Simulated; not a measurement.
# Sm2Se8Ge2K, revPBE: a self-consistent calculation at fixed positions

Program: an electronic-structure code (development build), plane waves with its own PAW datasets. The cell is a crystal's, with a point defect. It was generated, and needn't be a real material.

## Input

Lengths are in Å, energies in eV and positions fractional. Keys for the starting density, mixing and convergence are left out.

```yaml
crystal:
  lattice:
    - [6.70039, -0.008568, -0.003964]
    - [-0.008845, 6.919755, 0.003429]
    - [-2.776665, 0.007717, 8.407421]
  atoms:
    - { symbol: Sm, position: [0.269768, 0.292005, 0.437512] }
    - { symbol: Sm, position: [0.756355, 0.800943, 0.554408] }
    - { symbol: Se, position: [0.482491, 0.055451, 0.70651] }
    - { symbol: Se, position: [0.495679, 0.530371, 0.272208] }
    - { symbol: Se, position: [0.529681, 0.522009, 0.736035] }
    - { symbol: Se, position: [0.446929, 0.040616, 0.267917] }
    - { symbol: Ge, position: [0.269333, 0.755201, 0.694915] }
    - { symbol: Ge, position: [0.724414, 0.250372, 0.314926] }
    - { symbol: Se, position: [0.924889, 0.265944, 0.170935] }
    - { symbol: Se, position: [0.086114, 0.756435, 0.852175] }
    - { symbol: Se, position: [0.073457, 0.708745, 0.394441] }
    - { symbol: Se, position: [0.933598, 0.212571, 0.572859] }
    - { symbol: K, position: [0.765931, 0.799712, 0.059766] }
kpoints:
  mp_grid: { grid: [3, 3, 2], shift: [0.0, 0.0, 0.0] }
magnetization:
  spin_polarized: false
scf:
  occupations: { method: fermi_dirac }
  lower_state_search: "off"
hamiltonian:
  pseudopotentials: { kind: paw }
  xc: revpbe
basis:
  ecutwfc: 420
```

## Result

- Free energy: -70432.3341 eV per cell, -5417.8719 eV per atom (its zero depends on the PAW datasets)
- Energy extrapolated to zero smearing: -70431.5812 eV per cell
- Valence electrons: 197
- k-points at the start of the run: 10
- Spin: not polarised

Electrons near each atom are the smooth valence density's integral over a sphere (radii in Å: Sm 1.40, Se 1.40, Ge 1.40, K 1.40). The spheres may overlap, only waves up to 11 Å⁻¹ are summed, and the values aren't ionic charges.

| Atom | Electrons |
|---|---|
| Sm 1 | 13.70 |
| Sm 2 | 13.60 |
| Se 3 | 14.99 |
| Se 4 | 15.00 |
| Se 5 | 15.03 |
| Se 6 | 15.10 |
| Ge 7 | 13.28 |
| Ge 8 | 13.53 |
| Se 9 | 15.28 |
| Se 10 | 15.22 |
| Se 11 | 14.99 |
| Se 12 | 15.10 |
| K 13 | 7.82 |

Long-wave Fourier components of the smooth valence density, as its integral over the cell times exp(-iG·r), in electrons:

| h k l | d, Å | Re | Im |
|---|---|---|---|
| 0 0 1 | 8.406 | -47.5 | -7.54 |
| 0 1 0 | 6.920 | 1.30 | 3.08 |
| 1 0 0 | 6.361 | -9.20 | 1.97 |
| 1 0 -1 | 6.073 | -12.0 | 7.81 |
| 0 1 1 | 5.345 | -37.1 | 17.9 |
| 0 1 -1 | 5.340 | 34.7 | 4.76 |
| 1 -1 0 | 4.688 | -15.0 | -3.00 |
| 1 1 0 | 4.678 | 17.4 | 8.22 |
| 1 -1 -1 | 4.571 | -10.0 | -8.34 |
| 1 1 -1 | 4.558 | 10.2 | -12.5 |
| 1 0 1 | 4.445 | 17.0 | 2.03 |
| 0 0 2 | 4.203 | -43.7 | -0.96 |
| 1 0 -2 | 4.159 | 24.5 | 6.73 |
| 1 -1 1 | 3.741 | 3.39 | -3.71 |

This state isn't known to be the ground state.
